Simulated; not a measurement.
# Li4Sn2Cu2, r2SCAN: a self-consistent calculation at fixed positions

Program: an electronic-structure code (development build), plane waves with its own PAW datasets. The cell is strained, with displaced atoms. It was generated, and needn't be a real material.

## Input

Lengths are in Å, energies in eV and positions fractional. Keys for the starting density, mixing and convergence are left out.

```yaml
crystal:
  lattice:
    - [-3.156477, 6.236242, 3.173295]
    - [3.119577, 0.001734, 3.132928]
    - [3.137326, 3.116553, -0.016015]
  atoms:
    - { symbol: Li, position: [0.255104, 0.775848, 0.495106] }
    - { symbol: Li, position: [0.739064, 0.258707, 0.506938] }
    - { symbol: Sn, position: [0.992134, 0.032016, 0.991537] }
    - { symbol: Sn, position: [0.513561, 0.483368, 0.988428] }
    - { symbol: Cu, position: [0.370876, 0.107121, 0.759749] }
    - { symbol: Cu, position: [0.876712, 0.622412, 0.753134] }
    - { symbol: Li, position: [0.121839, 0.333197, 0.277395] }
    - { symbol: Li, position: [0.613678, 0.865238, 0.261667] }
kpoints:
  mp_grid: { grid: [3, 5, 5], shift: [0.0, 0.0, 0.0] }
magnetization:
  spin_polarized: false
scf:
  occupations: { method: methfessel_paxton, width: 0.1591 }
  lower_state_search: "off"
hamiltonian:
  pseudopotentials: { kind: paw }
  xc: r2scan
basis:
  ecutwfc: 500
```

## Result

- Free energy: -26162.7734 eV per cell, -3270.3467 eV per atom (its zero depends on the PAW datasets)
- Energy extrapolated to zero smearing: -26162.7744 eV per cell
- Valence electrons: 78
- k-points at the start of the run: 38
- Spin: not polarised

Electrons near each atom are the smooth valence density's integral over a sphere (radii in Å: Li 1.40, Sn 1.40, Cu 1.40). The spheres may overlap, only waves up to 11 Å⁻¹ are summed, and the values aren't ionic charges.

| Atom | Electrons |
|---|---|
| Li 1 | 2.73 |
| Li 2 | 2.76 |
| Sn 3 | 12.38 |
| Sn 4 | 12.37 |
| Cu 5 | 18.50 |
| Cu 6 | 18.58 |
| Li 7 | 2.90 |
| Li 8 | 2.99 |

Long-wave Fourier components of the smooth valence density, as the integral over the cell of the density times exp(-iG·r), in electrons:

| h k l | d, Å | Re | Im |
|---|---|---|---|
| 1 0 0 | 7.271 | 0.13 | 1.12 |
| 0 1 0 | 3.782 | 1.45 | -2.09 |
| 0 1 1 | 3.772 | -0.80 | -2.70 |
| 1 0 1 | 3.767 | -0.26 | 1.30 |
| 2 0 0 | 3.636 | 14.6 | 26.6 |
| 0 0 1 | 3.632 | 15.6 | 28.6 |
| 1 1 1 | 3.608 | 15.3 | -27.0 |
| 1 -1 0 | 3.605 | 13.0 | -27.3 |
| 1 1 0 | 3.151 | -12.7 | -4.41 |
| 1 -1 -1 | 3.138 | -13.3 | 0.44 |
| 2 0 1 | 3.117 | -12.9 | 1.45 |
| 1 0 -1 | 2.899 | -0.42 | 0.43 |
| 2 1 1 | 2.872 | -0.84 | -1.83 |
| 2 -1 0 | 2.865 | 0.72 | 4.27 |

This state isn't known to be the ground state.
